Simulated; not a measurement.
# PtF6Zn, PBE: a self-consistent calculation at fixed positions

Program: an electronic-structure code (development build), plane waves with its own PAW datasets. The cell is strained, with displaced atoms. It was generated, and needn't be a real material.

## Input

Lengths are in Å, energies in eV and positions fractional. Keys for the starting density, mixing and convergence are left out.

```yaml
crystal:
  lattice:
    - [2.460516, 4.230571, -0.060749]
    - [-2.533415, 4.272659, 0.044682]
    - [-0.073228, -2.842991, 4.698858]
  atoms:
    - { symbol: Pt, position: [0.000456, 0.00077, 0.996324] }
    - { symbol: F, position: [0.229516, 0.646727, 0.740821] }
    - { symbol: F, position: [0.868965, 0.227206, 0.7427] }
    - { symbol: F, position: [0.6603, 0.853985, 0.750611] }
    - { symbol: F, position: [0.760884, 0.343774, 0.249206] }
    - { symbol: F, position: [0.13752, 0.753048, 0.253183] }
    - { symbol: F, position: [0.358364, 0.135908, 0.259337] }
    - { symbol: Zn, position: [0.50102, 0.496995, 0.494822] }
kpoints:
  mp_grid: { grid: [5, 4, 4], shift: [0.5, 0.5, 0.0] }
magnetization:
  spin_polarized: false
scf:
  occupations: { method: fermi_dirac }
  lower_state_search: "off"
hamiltonian:
  pseudopotentials: { kind: paw }
  xc: pbe
basis:
  ecutwfc: 420
```

## Result

- Free energy: -20688.4077 eV per cell, -2586.0510 eV per atom (its zero depends on the PAW datasets)
- Energy extrapolated to zero smearing: -20688.4077 eV per cell
- Valence electrons: 72
- k-points at the start of the run: 40
- Spin: not polarised

Electrons near each atom are the smooth valence density's integral over a sphere (radii in Å: Pt 1.40, F 0.96, Zn 1.40). The spheres may overlap, only waves up to 11 Å⁻¹ are summed, and the values aren't ionic charges.

| Atom | Electrons |
|---|---|
| Pt 1 | 18.02 |
| F 2 | 6.74 |
| F 3 | 6.80 |
| F 4 | 6.82 |
| F 5 | 6.75 |
| F 6 | 6.76 |
| F 7 | 6.79 |
| Zn 8 | 12.02 |

Long-wave Fourier components of the smooth valence density, as the integral over the cell of the density times exp(-iG·r), in electrons:

| h k l | d, Å | Re | Im |
|---|---|---|---|
| 0 0 1 | 4.690 | 2.99 | -0.03 |
| 0 1 0 | 4.184 | 5.33 | -0.14 |
| 1 1 -1 | 4.074 | 4.81 | -0.20 |
| 1 0 0 | 4.045 | 5.77 | 0.29 |
| 1 0 -1 | 3.715 | 28.1 | -1.22 |
| 0 1 -1 | 3.636 | 28.2 | -0.49 |
| 1 1 0 | 3.632 | 27.7 | 1.27 |
| 0 1 1 | 2.779 | 11.6 | 0.85 |
| 1 1 -2 | 2.716 | 11.9 | -0.68 |
| 1 0 1 | 2.666 | 11.4 | 1.81 |
| 1 -1 0 | 2.495 | 3.75 | 0.14 |
| 1 2 -1 | 2.483 | 3.88 | -1.16 |
| 2 1 -1 | 2.446 | 2.66 | -0.42 |
| 1 0 -2 | 2.392 | -1.01 | 0.45 |

This state isn't known to be the ground state.
